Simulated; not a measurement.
# Sb2Ag6S6, PBE: a self-consistent calculation at fixed positions

Program: an electronic-structure code (development build), plane waves with its own PAW datasets. The cell is strained, with displaced atoms. It was generated, and needn't be a real material.

## Input

Lengths are in Å, energies in eV and positions fractional. Keys for the starting density, mixing and convergence are left out.

```yaml
crystal:
  lattice:
    - [7.085476, -0.311571, -0.134571]
    - [-2.01289, 6.916564, 0.043393]
    - [-1.738115, -2.091642, 6.376273]
  atoms:
    - { symbol: Sb, position: [0.071819, 0.068243, 0.092679] }
    - { symbol: Sb, position: [0.604467, 0.605192, 0.635077] }
    - { symbol: Ag, position: [0.656617, 0.529287, 0.038984] }
    - { symbol: Ag, position: [0.991162, 0.637263, 0.487177] }
    - { symbol: Ag, position: [0.500193, 0.00838, 0.628556] }
    - { symbol: Ag, position: [0.977438, 0.09473, 0.486014] }
    - { symbol: Ag, position: [0.137109, 0.521192, 0.001159] }
    - { symbol: Ag, position: [0.489581, 0.987841, 0.122783] }
    - { symbol: S, position: [0.809544, 0.237415, 0.035186] }
    - { symbol: S, position: [0.99977, 0.796386, 0.231404] }
    - { symbol: S, position: [0.198208, 0.997474, 0.79427] }
    - { symbol: S, position: [0.652384, 0.269012, 0.499064] }
    - { symbol: S, position: [0.278759, 0.474538, 0.667229] }
    - { symbol: S, position: [0.50442, 0.678564, 0.285372] }
kpoints:
  mp_grid: { grid: [3, 3, 3], shift: [0.0, 0.5, 0.0] }
magnetization:
  spin_polarized: false
scf:
  occupations: { method: fermi_dirac }
  lower_state_search: "off"
hamiltonian:
  pseudopotentials: { kind: paw }
  xc: pbe
basis:
  ecutwfc: 420
```

## Result

- Free energy: -63922.6481 eV per cell, -4565.9034 eV per atom (its zero depends on the PAW datasets)
- Energy extrapolated to zero smearing: -63922.6370 eV per cell
- Valence electrons: 180
- k-points at the start of the run: 14
- Spin: not polarised

Electrons near each atom are the smooth valence density's integral over a sphere (radii in Å: Sb 1.40, Ag 1.40, S 1.32). The spheres may overlap, only waves up to 11 Å⁻¹ are summed, and the values aren't ionic charges.

| Atom | Electrons |
|---|---|
| Sb 1 | 13.12 |
| Sb 2 | 13.13 |
| Ag 3 | 18.08 |
| Ag 4 | 18.02 |
| Ag 5 | 18.01 |
| Ag 6 | 17.95 |
| Ag 7 | 17.92 |
| Ag 8 | 17.93 |
| S 9 | 5.27 |
| S 10 | 5.60 |
| S 11 | 5.32 |
| S 12 | 5.33 |
| S 13 | 5.37 |
| S 14 | 5.32 |

Long-wave Fourier components of the smooth valence density, as its integral over the cell times exp(-iG·r), in electrons:

| h k l | d, Å | Re | Im |
|---|---|---|---|
| 0 1 0 | 6.455 | 4.11 | 10.3 |
| 0 0 1 | 6.344 | 0.54 | -6.01 |
| 1 0 0 | 6.293 | 2.51 | 4.96 |
| 1 -1 0 | 5.807 | -8.31 | -5.32 |
| 1 0 -1 | 5.540 | -12.4 | 3.01 |
| 0 1 -1 | 5.500 | -15.9 | 2.37 |
| 1 -1 -1 | 4.353 | -1.10 | 2.82 |
| 1 -1 1 | 4.217 | -4.40 | 1.36 |
| 1 1 -1 | 4.069 | 0.03 | -5.78 |
| 0 1 1 | 3.933 | -12.0 | -11.9 |
| 1 0 1 | 3.846 | -6.63 | -21.9 |
| 1 1 0 | 3.811 | -8.50 | -15.4 |
| 1 -2 0 | 3.491 | -26.4 | 9.38 |
| 2 -1 0 | 3.414 | 32.9 | 17.0 |

This state isn't known to be the ground state.
